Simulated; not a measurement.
# SnSrC2S4, r2SCAN: a self-consistent calculation at fixed positions

Program: an electronic-structure code (development build), plane waves with its own PAW datasets. The cell is a known structure type with other elements put in, then strained and with its atoms displaced. It was generated, and needn't be a real material.

## Input

Lengths are in Å, energies in eV and positions fractional. Keys for the starting density, mixing and convergence are left out.

```yaml
crystal:
  lattice:
    - [-3.307511, 3.303466, 3.967481]
    - [3.354423, -3.317845, 4.019027]
    - [3.316774, 3.327108, -3.979574]
  atoms:
    - { symbol: Sn, position: [0.992476, 0.966588, 0.009304] }
    - { symbol: Sr, position: [0.507192, 0.499413, 0.991863] }
    - { symbol: C, position: [0.23659, 0.715644, 0.463274] }
    - { symbol: C, position: [0.748422, 0.241063, 0.518541] }
    - { symbol: S, position: [0.044008, 0.030852, 0.407511] }
    - { symbol: S, position: [0.9519, 0.360673, 0.948712] }
    - { symbol: S, position: [0.624657, 0.649158, 0.59677] }
    - { symbol: S, position: [0.388165, 0.973746, 0.010716] }
kpoints:
  mp_grid: { grid: [4, 4, 4], shift: [0.0, 0.5, 0.0] }
magnetization:
  spin_polarized: false
scf:
  occupations: { method: fermi_dirac }
  lower_state_search: "off"
hamiltonian:
  pseudopotentials: { kind: paw }
  xc: r2scan
basis:
  ecutwfc: 500
```

## Result

- Free energy: -13714.2352 eV per cell, -1714.2794 eV per atom (its zero depends on the PAW datasets)
- Energy extrapolated to zero smearing: -13714.1654 eV per cell
- Valence electrons: 56
- k-points at the start of the run: 32
- Spin: not polarised

Electrons near each atom are the smooth valence density's integral over a sphere (radii in Å: Sn 1.40, Sr 1.40, C 1.06, S 1.32). The spheres may overlap, only waves up to 11 Å⁻¹ are summed, and the values aren't ionic charges.

| Atom | Electrons |
|---|---|
| Sn 1 | 12.57 |
| Sr 2 | 7.94 |
| C 3 | 3.02 |
| C 4 | 3.09 |
| S 5 | 5.40 |
| S 6 | 5.26 |
| S 7 | 5.36 |
| S 8 | 5.23 |

Long-wave Fourier components of the smooth valence density, as its integral over the cell times exp(-iG·r), in electrons:

| h k l | d, Å | Re | Im |
|---|---|---|---|
| 0 1 0 | 5.150 | 6.57 | 2.29 |
| 0 1 -1 | 5.111 | 4.64 | 3.62 |
| 1 0 0 | 5.092 | 6.19 | 1.21 |
| 1 0 -1 | 5.090 | 7.50 | 1.21 |
| 0 0 1 | 4.709 | 12.5 | 0.53 |
| 1 -1 0 | 4.696 | 12.2 | -1.13 |
| 1 1 -1 | 3.993 | 1.68 | 2.56 |
| 1 -1 -1 | 3.335 | 9.57 | -1.72 |
| 1 -1 1 | 3.315 | 7.41 | -2.75 |
| 0 2 -1 | 3.058 | 16.7 | 13.0 |
| 1 1 0 | 3.054 | 16.0 | -5.79 |
| 1 1 -2 | 3.037 | 14.7 | -5.06 |
| 2 0 -1 | 3.026 | 17.0 | 8.80 |
| 0 1 1 | 2.803 | 3.64 | -4.05 |

This state isn't known to be the ground state.
